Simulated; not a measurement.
# SnAu2, r2SCAN: a self-consistent calculation at fixed positions

Program: an electronic-structure code (development build), plane waves with its own PAW datasets. The system is an isolated atom, molecule or cluster in a periodic box.

## Input

Lengths are in Å, energies in eV and positions fractional. Keys for the starting density, mixing and convergence are left out.

```yaml
crystal:
  lattice:
    - [12.097968, 0.0, 0.0]
    - [0.0, 12.097968, 0.0]
    - [0.0, 0.0, 12.097968]
  atoms:
    - { symbol: Sn, position: [0.5, 0.5, 0.5] }
    - { symbol: Au, position: [0.586089648, 0.678428858, 0.38594222] }
    - { symbol: Au, position: [0.323461069, 0.415647035, 0.38594222] }
kpoints:
  mp_grid: { grid: [1, 1, 1], shift: [0.0, 0.0, 0.0] }
magnetization:
  spin_polarized: false
scf:
  occupations: { method: fermi_dirac }
  lower_state_search: "off"
hamiltonian:
  pseudopotentials: { kind: paw }
  xc: r2scan
basis:
  ecutwfc: 500
```

## Result

- Free energy: -32360.9935 eV per cell, -10786.9978 eV per atom (its zero depends on the PAW datasets)
- Energy extrapolated to zero smearing: -32360.9932 eV per cell
- Valence electrons: 52
- k-points at the start of the run: 1
- Spin: not polarised

Electrons near each atom are the smooth valence density's integral over a sphere (radii in Å: Sn 1.40, Au 1.40). The spheres may overlap, only waves up to 11 Å⁻¹ are summed, and the values aren't ionic charges.

| Atom | Electrons |
|---|---|
| Sn 1 | 11.97 |
| Au 2 | 17.71 |
| Au 3 | 17.72 |

Long-wave Fourier components of the smooth valence density, as its integral over the cell times exp(-iG·r), in electrons:

| h k l | d, Å | Re | Im |
|---|---|---|---|
| 0 0 1 | 12.098 | -41.1 | -24.3 |
| 0 1 0 | 12.098 | -37.2 | 7.34 |
| 1 0 0 | 12.098 | -37.4 | -7.06 |
| 0 1 1 | 8.555 | 34.9 | 9.95 |
| 0 1 -1 | 8.555 | 25.5 | -20.7 |
| 1 0 1 | 8.555 | 25.7 | 20.5 |
| 1 0 -1 | 8.555 | 34.8 | -10.2 |
| 1 1 0 | 8.555 | 9.89 | 0.02 |
| 1 -1 0 | 8.555 | 42.7 | 19.6 |
| 1 1 1 | 6.985 | -10.1 | 1.62 |
| 1 1 -1 | 6.985 | -10.1 | -1.66 |
| 1 -1 1 | 6.985 | -21.6 | -33.3 |
| 1 -1 -1 | 6.985 | -46.6 | 4.72 |
| 0 0 2 | 6.049 | 16.4 | 33.2 |

This state isn't known to be the ground state.
